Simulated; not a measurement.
# BaCl2, a composed functional: a self-consistent calculation at fixed positions

Program: an electronic-structure code (development build), plane waves with its own PAW datasets. The cell matches entry 9009003 of the Crystallography Open Database, at 1.018 times its volume per atom.

## Input

Lengths are in Å, energies in eV and positions fractional. Keys for the starting density, mixing and convergence are left out.

```yaml
crystal:
  lattice:
    - [0.0, 3.692177, 3.692177]
    - [3.692177, 0.0, 3.692177]
    - [3.692177, 3.692177, 0.0]
  atoms:
    - { symbol: Ba, position: [0.0, 0.0, 0.0] }
    - { symbol: Cl, position: [0.25, 0.25, 0.25] }
    - { symbol: Cl, position: [0.75, 0.75, 0.75] }
kpoints:
  mp_grid: { grid: [3, 3, 3], shift: [0, 0, 0] }
magnetization:
  spin_polarized: false
scf:
  occupations: { method: fermi_dirac }
hamiltonian:
  pseudopotentials: { kind: paw }
  xc:
    exchange: hjs_pbesol
    correlation: pbesol
    exx: { coeff: 0.304, omega: 0.258 }
basis:
  ecutwfc: 420
```

## Result

The hybrid ran on the mesh above. Its free energy and density were then corrected to a 4×4×4 mesh, by adding the change that a PBEsol run showed between the two meshes.

- Free energy: -8041.4810 eV per cell, -2680.4937 eV per atom (its zero depends on the PAW datasets)
- Valence electrons: 24
- k-points at the start of the run: 4
- Spin: not polarised

Electrons near each atom are the smooth valence density's integral over a sphere (radii in Å: Ba 1.40, Cl 1.28). The spheres may overlap, only waves up to 11 Å⁻¹ are summed, and the values aren't ionic charges.

| Atom | Electrons |
|---|---|
| Ba 1 | 7.29 |
| Cl 2 | 6.24 |
| Cl 3 | 6.24 |

Long-wave Fourier components of the smooth valence density, as its integral over the cell times exp(-iG·r), in electrons:

| h k l | d, Å | Re | Im |
|---|---|---|---|
| 1 1 1 | 4.263 | 5.51 | 0.00 |
| 0 0 1 | 4.263 | 5.51 | 0.00 |
| 0 1 0 | 4.263 | 5.51 | 0.00 |
| 1 0 0 | 4.263 | 5.51 | 0.00 |
| 0 1 1 | 3.692 | -4.44 | 0.00 |
| 1 0 1 | 3.692 | -4.44 | 0.00 |
| 1 1 0 | 3.692 | -4.44 | 0.00 |
| 0 1 -1 | 2.611 | 8.17 | 0.00 |
| 1 0 -1 | 2.611 | 8.17 | 0.00 |
| 1 1 2 | 2.611 | 8.17 | 0.00 |
| 1 2 1 | 2.611 | 8.17 | 0.00 |
| 1 -1 0 | 2.611 | 8.17 | 0.00 |
| 2 1 1 | 2.611 | 8.17 | 0.00 |
| 1 2 2 | 2.227 | 1.58 | 0.00 |

This state isn't known to be the ground state.
